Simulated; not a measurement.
# PrYbSe2, PBE +U: a self-consistent calculation at fixed positions

Program: an electronic-structure code (development build), plane waves with its own PAW datasets. The cell is a known structure type with other elements put in, then strained and with its atoms displaced. It was generated, and needn't be a real material.

## Input

Lengths are in Å, energies in eV and positions fractional. Keys for the starting density, mixing and convergence are left out.

```yaml
crystal:
  lattice:
    - [2.109001, 3.652099, 0.012007]
    - [-2.107695, 3.651345, 0.011783]
    - [-5.4e-05, -2.411035, 7.192463]
  atoms:
    - { symbol: Pr, position: [0.997293, 0.036734, 0.958247] }
    - { symbol: Yb, position: [0.473487, 0.529628, 0.482474] }
    - { symbol: Se, position: [0.173501, 0.248866, 0.730714] }
    - { symbol: Se, position: [0.757677, 0.793924, 0.249489] }
kpoints:
  mp_grid: { grid: [5, 5, 3], shift: [0.5, 0.5, 0.0] }
magnetization:
  spin_polarized: false
scf:
  occupations: { method: gaussian, width: 0.1989 }
hamiltonian:
  pseudopotentials: { kind: paw }
  xc: pbe
  hubbard:
    projectors: all-electron-ortho-atomic
    sites:
      - { species: Pr, l: f, u_eff: 2.98 }
      - { species: Yb, l: f, u_eff: 4.28 }
basis:
  ecutwfc: 420
```

## Result

- Free energy: -31672.2028 eV per cell, -7918.0507 eV per atom (its zero depends on the PAW datasets)
- Energy extrapolated to zero smearing: -31672.1773 eV per cell
- Valence electrons: 69
- k-points at the start of the run: 38
- Spin: not polarised

Electrons near each atom are the smooth valence density's integral over a sphere (radii in Å: Pr 1.40, Yb 1.40, Se 1.40). The spheres may overlap, only waves up to 11 Å⁻¹ are summed, and the values aren't ionic charges.

| Atom | Electrons |
|---|---|
| Pr 1 | 10.46 |
| Yb 2 | 22.09 |
| Se 3 | 15.24 |
| Se 4 | 15.08 |

Eigenvalues of the Hubbard occupation matrices (for one spin):

- Pr 1 4f: 0.01 0.01 0.02 0.02 0.03 0.08 0.99
- Yb 2 4f: 0.99 0.99 0.99 1.00 1.00 1.00 1.00

Long-wave Fourier components of the smooth valence density, as its integral over the cell times exp(-iG·r), in electrons:

| h k l | d, Å | Re | Im |
|---|---|---|---|
| 0 0 1 | 7.200 | -13.2 | 0.27 |
| 1 0 0 | 3.603 | -4.68 | -1.51 |
| 0 1 0 | 3.602 | -7.62 | 1.31 |
| 0 0 2 | 3.600 | -0.23 | 4.53 |
| 1 1 -1 | 3.597 | -20.1 | -1.06 |
| 1 1 0 | 3.466 | 2.58 | -3.61 |
| 1 0 -1 | 3.456 | 1.24 | -4.22 |
| 0 1 -1 | 3.456 | -0.35 | -3.75 |
| 1 0 1 | 3.030 | 41.5 | 11.8 |
| 0 1 1 | 3.029 | 43.8 | -2.63 |
| 1 1 -2 | 3.016 | 41.2 | -8.60 |
| 1 1 1 | 2.798 | -1.46 | 0.12 |
| 1 0 -2 | 2.785 | -14.5 | -1.87 |
| 0 1 -2 | 2.784 | -11.4 | 2.95 |

This state isn't known to be the ground state.
